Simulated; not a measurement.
# Na4Br4, PBE: a self-consistent calculation at fixed positions

Program: an electronic-structure code (development build), plane waves with its own PAW datasets. The cell is a crystal's, with a point defect. It was generated, and needn't be a real material.

## Input

Lengths are in Å, energies in eV and positions fractional. Keys for the starting density, mixing and convergence are left out.

```yaml
crystal:
  lattice:
    - [-5.874251, 0.016111, -0.031426]
    - [0.031426, -0.03051, 5.860452]
    - [2.905301, 5.917863, -2.945023]
  atoms:
    - { symbol: Na, position: [0.002283, 0.994402, 0.995945] }
    - { symbol: Na, position: [0.493139, 0.485226, 0.980518] }
    - { symbol: Na, position: [0.753188, 0.254027, 0.499043] }
    - { symbol: Br, position: [0.244839, 0.742032, 0.494185] }
    - { symbol: Br, position: [0.744431, 0.752096, 0.496675] }
    - { symbol: Br, position: [0.267307, 0.236488, 0.511532] }
    - { symbol: Br, position: [0.997579, 0.513399, 0.996151] }
    - { symbol: Na, position: [0.497635, 0.004721, 0.997733] }
kpoints:
  mp_grid: { grid: [4, 4, 3], shift: [0.5, 0.5, 0.5] }
magnetization:
  spin_polarized: false
scf:
  occupations: { method: fermi_dirac, width: 0.1356 }
  lower_state_search: "off"
hamiltonian:
  pseudopotentials: { kind: paw }
  xc: pbe
basis:
  ecutwfc: 420
```

## Result

- Free energy: -17083.4437 eV per cell, -2135.4305 eV per atom (its zero depends on the PAW datasets)
- Energy extrapolated to zero smearing: -17083.2812 eV per cell
- Valence electrons: 64
- k-points at the start of the run: 24
- Spin: not polarised

Electrons near each atom are the smooth valence density's integral over a sphere (radii in Å: Na 1.40, Br 1.40). The spheres may overlap, only waves up to 11 Å⁻¹ are summed, and the values aren't ionic charges.

| Atom | Electrons |
|---|---|
| Na 1 | 8.25 |
| Na 2 | 8.27 |
| Na 3 | 8.27 |
| Br 4 | 6.04 |
| Br 5 | 6.07 |
| Br 6 | 6.09 |
| Br 7 | 6.12 |
| Na 8 | 8.29 |

Long-wave Fourier components of the smooth valence density, as its integral over the cell times exp(-iG·r), in electrons:

| h k l | d, Å | Re | Im |
|---|---|---|---|
| 0 0 1 | 5.910 | 4.53 | 1.54 |
| 0 1 -1 | 5.272 | 1.78 | 3.00 |
| 1 0 0 | 5.272 | -2.88 | 2.06 |
| 1 0 -1 | 5.249 | -2.35 | -2.26 |
| 0 1 0 | 5.229 | 2.52 | -2.73 |
| 1 -1 0 | 4.171 | -0.10 | -2.12 |
| 1 1 -1 | 4.127 | 0.01 | 1.07 |
| 1 -1 1 | 3.426 | 6.90 | 0.21 |
| 1 -1 -1 | 3.390 | 6.72 | -1.98 |
| 1 1 -2 | 3.389 | 6.82 | -0.84 |
| 1 1 0 | 3.378 | 6.76 | 1.36 |
| 0 1 -2 | 3.285 | 4.27 | -2.46 |
| 1 0 1 | 3.280 | -2.85 | -4.71 |
| 1 0 -2 | 3.264 | -3.07 | 4.46 |

This state isn't known to be the ground state.
